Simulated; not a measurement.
# H8Cl2N4Zn, a composed functional: a self-consistent calculation at fixed positions

Program: an electronic-structure code (development build), plane waves with its own PAW datasets. The cell is strained, with displaced atoms. It was generated, and needn't be a real material.

## Input

Lengths are in Å, energies in eV and positions fractional. Keys for the starting density, mixing and convergence are left out.

```yaml
crystal:
  lattice:
    - [4.583368, 4.035188, 0.019965]
    - [4.535295, -3.980621, -0.037929]
    - [1.129557, -0.022375, -4.029567]
  atoms:
    - { symbol: H, position: [0.32016, 0.00219, 0.47321] }
    - { symbol: H, position: [0.985835, 0.669663, 0.542714] }
    - { symbol: H, position: [0.671648, 0.005228, 0.528146] }
    - { symbol: H, position: [0.000861, 0.32934, 0.485073] }
    - { symbol: Cl, position: [0.283239, 0.288861, 0.002118] }
    - { symbol: Cl, position: [0.705868, 0.732989, 0.004569] }
    - { symbol: "N", position: [0.236149, 0.862904, 0.584186] }
    - { symbol: "N", position: [0.146816, 0.764757, 0.392777] }
    - { symbol: "N", position: [0.754452, 0.153243, 0.388674] }
    - { symbol: "N", position: [0.862022, 0.232992, 0.597124] }
    - { symbol: H, position: [0.39853, 0.739684, 0.658939] }
    - { symbol: H, position: [0.263477, 0.600806, 0.349784] }
    - { symbol: H, position: [0.616354, 0.261336, 0.328518] }
    - { symbol: H, position: [0.720394, 0.38433, 0.690907] }
    - { symbol: Zn, position: [0.993282, 0.983826, 0.022722] }
kpoints:
  mp_grid: { grid: [3, 3, 5], shift: [0.0, 0.5, 0.0] }
magnetization:
  spin_polarized: false
scf:
  occupations: { method: fermi_dirac, width: 0.0701 }
  lower_state_search: "off"
hamiltonian:
  pseudopotentials: { kind: paw }
  xc: { exchange: { b88: 0.43, rpbe: 0.57 }, correlation: pbe }
basis:
  ecutwfc: 420
```

## Result

- Free energy: -7163.7958 eV per cell, -477.5864 eV per atom (its zero depends on the PAW datasets)
- Energy extrapolated to zero smearing: -7163.7958 eV per cell
- Valence electrons: 54
- k-points at the start of the run: 23
- Spin: not polarised

Electrons near each atom are the smooth valence density's integral over a sphere (radii in Å: H 0.66, Cl 1.28, N 1.02, Zn 1.40). The spheres may overlap, only waves up to 11 Å⁻¹ are summed, and the values aren't ionic charges.

| Atom | Electrons |
|---|---|
| H 1 | 0.97 |
| H 2 | 0.71 |
| H 3 | 0.86 |
| H 4 | 0.88 |
| Cl 5 | 6.21 |
| Cl 6 | 6.23 |
| N 7 | 5.58 |
| N 8 | 5.47 |
| N 9 | 5.54 |
| N 10 | 5.38 |
| H 11 | 0.69 |
| H 12 | 0.73 |
| H 13 | 0.93 |
| H 14 | 0.66 |
| Zn 15 | 11.22 |

Long-wave Fourier components of the smooth valence density, as its integral over the cell times exp(-iG·r), in electrons:

| h k l | d, Å | Re | Im |
|---|---|---|---|
| 1 0 0 | 5.964 | 13.4 | 0.30 |
| 0 1 0 | 5.873 | 14.4 | 0.82 |
| 1 1 0 | 4.387 | 14.7 | 1.48 |
| 0 0 1 | 4.027 | 2.53 | -2.10 |
| 1 -1 0 | 4.007 | 4.65 | 0.13 |
| 0 1 1 | 3.667 | 3.67 | -0.46 |
| 1 0 1 | 3.644 | 3.08 | -0.39 |
| 1 1 1 | 3.474 | -2.17 | 0.28 |
| 1 0 -1 | 3.097 | 2.48 | 1.75 |
| 0 1 -1 | 3.058 | 2.41 | 2.25 |
| 2 0 0 | 2.982 | -6.43 | -0.07 |
| 0 2 0 | 2.936 | -6.74 | 2.60 |
| 1 -1 -1 | 2.861 | 23.9 | 0.98 |
| 1 -1 1 | 2.820 | 23.0 | -0.20 |

This state isn't known to be the ground state.
